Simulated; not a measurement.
# TlAs, PBE: a self-consistent calculation at fixed positions

Program: an electronic-structure code (development build), plane waves with its own PAW datasets. The cell is a known structure type with other elements put in, at an estimated volume. It was generated, and needn't be a real material.

## Input

Lengths are in Å, energies in eV and positions fractional. Keys for the starting density, mixing and convergence are left out.

```yaml
crystal:
  lattice:
    - [0.0, 3.017558, 3.017558]
    - [3.017558, 0.0, 3.017558]
    - [3.017558, 3.017558, 0.0]
  atoms:
    - { symbol: Tl, position: [0.5, 0.5, 0.5] }
    - { symbol: As, position: [0.0, 0.0, 0.0] }
kpoints:
  mp_grid: { grid: [5, 5, 5], shift: [0.0, 0.0, 0.0] }
magnetization:
  spin_polarized: false
scf:
  occupations: { method: fermi_dirac }
  lower_state_search: "off"
hamiltonian:
  pseudopotentials: { kind: paw }
  xc: pbe
basis:
  ecutwfc: 420
```

## Result

- Free energy: -16299.7653 eV per cell, -8149.8826 eV per atom (its zero depends on the PAW datasets)
- Energy extrapolated to zero smearing: -16299.7377 eV per cell
- Valence electrons: 28
- k-points at the start of the run: 10
- Spin: not polarised

Electrons near each atom are the smooth valence density's integral over a sphere (radii in Å: Tl 1.40, As 1.40). The spheres may overlap, only waves up to 11 Å⁻¹ are summed, and the values aren't ionic charges.

| Atom | Electrons |
|---|---|
| Tl 1 | 11.20 |
| As 2 | 13.79 |

Long-wave Fourier components of the smooth valence density, as its integral over the cell times exp(-iG·r), in electrons:

| h k l | d, Å | Re | Im |
|---|---|---|---|
| 0 0 1 | 3.484 | 3.01 | 0.00 |
| 0 1 0 | 3.484 | 3.01 | 0.00 |
| 1 0 0 | 3.484 | 3.01 | 0.00 |
| 1 1 1 | 3.484 | 3.01 | 0.00 |
| 0 1 1 | 3.018 | 17.0 | 0.00 |
| 1 0 1 | 3.018 | 17.0 | 0.00 |
| 1 1 0 | 3.018 | 17.0 | 0.00 |
| 0 1 -1 | 2.134 | 11.9 | 0.00 |
| 1 0 -1 | 2.134 | 11.9 | 0.00 |
| 1 1 2 | 2.134 | 11.9 | 0.00 |
| 1 2 1 | 2.134 | 11.9 | 0.00 |
| 1 -1 0 | 2.134 | 11.9 | 0.00 |
| 2 1 1 | 2.134 | 11.9 | 0.00 |
| 0 1 2 | 1.820 | 3.30 | 0.00 |

This state isn't known to be the ground state.
